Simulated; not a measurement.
# In2Na2Sb2, r2SCAN: a self-consistent calculation at fixed positions

Program: an electronic-structure code (development build), plane waves with its own PAW datasets. The cell is a known structure type with other elements put in, at an estimated volume. It was generated, and needn't be a real material.

## Input

Lengths are in Å, energies in eV and positions fractional. Keys for the starting density, mixing and convergence are left out.

```yaml
crystal:
  lattice:
    - [4.815767, 0.0, 0.0]
    - [0.0, 4.815767, 0.0]
    - [0.0, 0.0, 7.907256]
  atoms:
    - { symbol: In, position: [0.0, 0.0, 0.0] }
    - { symbol: In, position: [0.5, 0.5, 0.0] }
    - { symbol: Na, position: [0.5, 0.0, 0.63839] }
    - { symbol: Na, position: [0.0, 0.5, 0.36161] }
    - { symbol: Sb, position: [0.5, 0.0, 0.22429] }
    - { symbol: Sb, position: [0.0, 0.5, 0.77571] }
kpoints:
  mp_grid: { grid: [4, 4, 3], shift: [0.0, 0.0, 0.0] }
magnetization:
  spin_polarized: false
scf:
  occupations: { method: methfessel_paxton, width: 0.0968 }
  lower_state_search: "off"
hamiltonian:
  pseudopotentials: { kind: paw }
  xc: r2scan
basis:
  ecutwfc: 500
```

## Result

- Free energy: -27200.5787 eV per cell, -4533.4298 eV per atom (its zero depends on the PAW datasets)
- Energy extrapolated to zero smearing: -27200.5786 eV per cell
- Valence electrons: 74
- k-points at the start of the run: 12
- Spin: not polarised

Electrons near each atom are the smooth valence density's integral over a sphere (radii in Å: In 1.40, Na 1.40, Sb 1.40). The spheres may overlap, only waves up to 11 Å⁻¹ are summed, and the values aren't ionic charges.

| Atom | Electrons |
|---|---|
| In 1 | 11.45 |
| In 2 | 11.45 |
| Na 3 | 8.16 |
| Na 4 | 8.16 |
| Sb 5 | 13.12 |
| Sb 6 | 13.12 |

Long-wave Fourier components of the smooth valence density, as its integral over the cell times exp(-iG·r), in electrons:

| h k l | d, Å | Re | Im |
|---|---|---|---|
| 0 0 1 | 7.907 | 17.2 | 0.00 |
| 0 1 1 | 4.113 | 0.00 | -10.6 |
| 0 1 -1 | 4.113 | 0.00 | 10.6 |
| 1 0 1 | 4.113 | 0.00 | 10.6 |
| 1 0 -1 | 4.113 | 0.00 | -10.6 |
| 0 0 2 | 3.954 | -4.59 | 0.00 |
| 1 1 0 | 3.405 | -16.7 | 0.00 |
| 1 -1 0 | 3.405 | -16.7 | 0.00 |
| 1 1 1 | 3.128 | 21.4 | 0.00 |
| 1 1 -1 | 3.128 | 21.4 | 0.00 |
| 1 -1 1 | 3.128 | 21.4 | 0.00 |
| 1 -1 -1 | 3.128 | 21.4 | 0.00 |
| 0 1 2 | 3.056 | 0.00 | -18.9 |
| 0 1 -2 | 3.056 | 0.00 | 18.9 |

This state isn't known to be the ground state.
